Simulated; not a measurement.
# O6Nd2Al2, r2SCAN: a self-consistent calculation at fixed positions

Program: an electronic-structure code (development build), plane waves with its own PAW datasets. The cell is strained, with displaced atoms. It was generated, and needn't be a real material.

## Input

Lengths are in Å, energies in eV and positions fractional. Keys for the starting density, mixing and convergence are left out.

```yaml
crystal:
  lattice:
    - [2.639556, 1.526103, 4.275415]
    - [-2.635017, 1.497267, 4.282878]
    - [-0.022704, -3.057338, 4.291236]
  atoms:
    - { symbol: O, position: [0.83348, 0.664336, 0.270964] }
    - { symbol: O, position: [0.268493, 0.749815, 0.708403] }
    - { symbol: O, position: [0.671597, 0.277809, 0.826464] }
    - { symbol: O, position: [0.213681, 0.231889, 0.771391] }
    - { symbol: O, position: [0.712352, 0.219646, 0.351688] }
    - { symbol: O, position: [0.2596, 0.825658, 0.255753] }
    - { symbol: Nd, position: [0.289326, 0.251587, 0.205426] }
    - { symbol: Nd, position: [0.772141, 0.772741, 0.721783] }
    - { symbol: Al, position: [0.980098, 0.01323, 0.014667] }
    - { symbol: Al, position: [0.489034, 0.446909, 0.538077] }
kpoints:
  mp_grid: { grid: [4, 4, 4], shift: [0.5, 0.5, 0.0] }
magnetization:
  spin_polarized: false
scf:
  occupations: { method: fermi_dirac, width: 0.0143 }
hamiltonian:
  pseudopotentials: { kind: paw }
  xc: r2scan
basis:
  ecutwfc: 500
```

## Result

- Free energy: -19191.9737 eV per cell, -1919.1974 eV per atom (its zero depends on the PAW datasets)
- Energy extrapolated to zero smearing: -19191.9582 eV per cell
- Valence electrons: 70
- k-points at the start of the run: 32
- Spin: not polarised

Electrons near each atom are the smooth valence density's integral over a sphere (radii in Å: O 0.95, Nd 1.40, Al 1.40). The spheres may overlap, only waves up to 11 Å⁻¹ are summed, and the values aren't ionic charges.

| Atom | Electrons |
|---|---|
| O 1 | 5.80 |
| O 2 | 5.83 |
| O 3 | 5.97 |
| O 4 | 5.94 |
| O 5 | 6.00 |
| O 6 | 5.84 |
| Nd 7 | 11.86 |
| Nd 8 | 11.60 |
| Al 9 | 4.02 |
| Al 10 | 5.38 |

Long-wave Fourier components of the smooth valence density, as its integral over the cell times exp(-iG·r), in electrons:

| h k l | d, Å | Re | Im |
|---|---|---|---|
| 1 0 0 | 4.315 | -1.84 | -1.18 |
| 0 0 1 | 4.312 | -1.35 | 0.65 |
| 0 1 0 | 4.286 | 1.67 | -1.64 |
| 1 1 1 | 4.283 | -3.40 | 0.74 |
| 0 1 1 | 3.744 | -5.71 | -5.36 |
| 1 1 0 | 3.714 | -5.15 | 3.53 |
| 1 0 1 | 3.712 | -5.94 | -4.21 |
| 1 0 -1 | 2.650 | 2.65 | -2.64 |
| 1 -1 0 | 2.637 | 2.00 | -8.48 |
| 1 1 2 | 2.634 | 6.04 | 7.65 |
| 2 1 1 | 2.626 | 5.03 | -0.41 |
| 0 1 -1 | 2.625 | 2.62 | -4.17 |
| 1 2 1 | 2.623 | 1.08 | -9.69 |
| 1 -1 -1 | 2.261 | 7.11 | -3.07 |

This state isn't known to be the ground state.
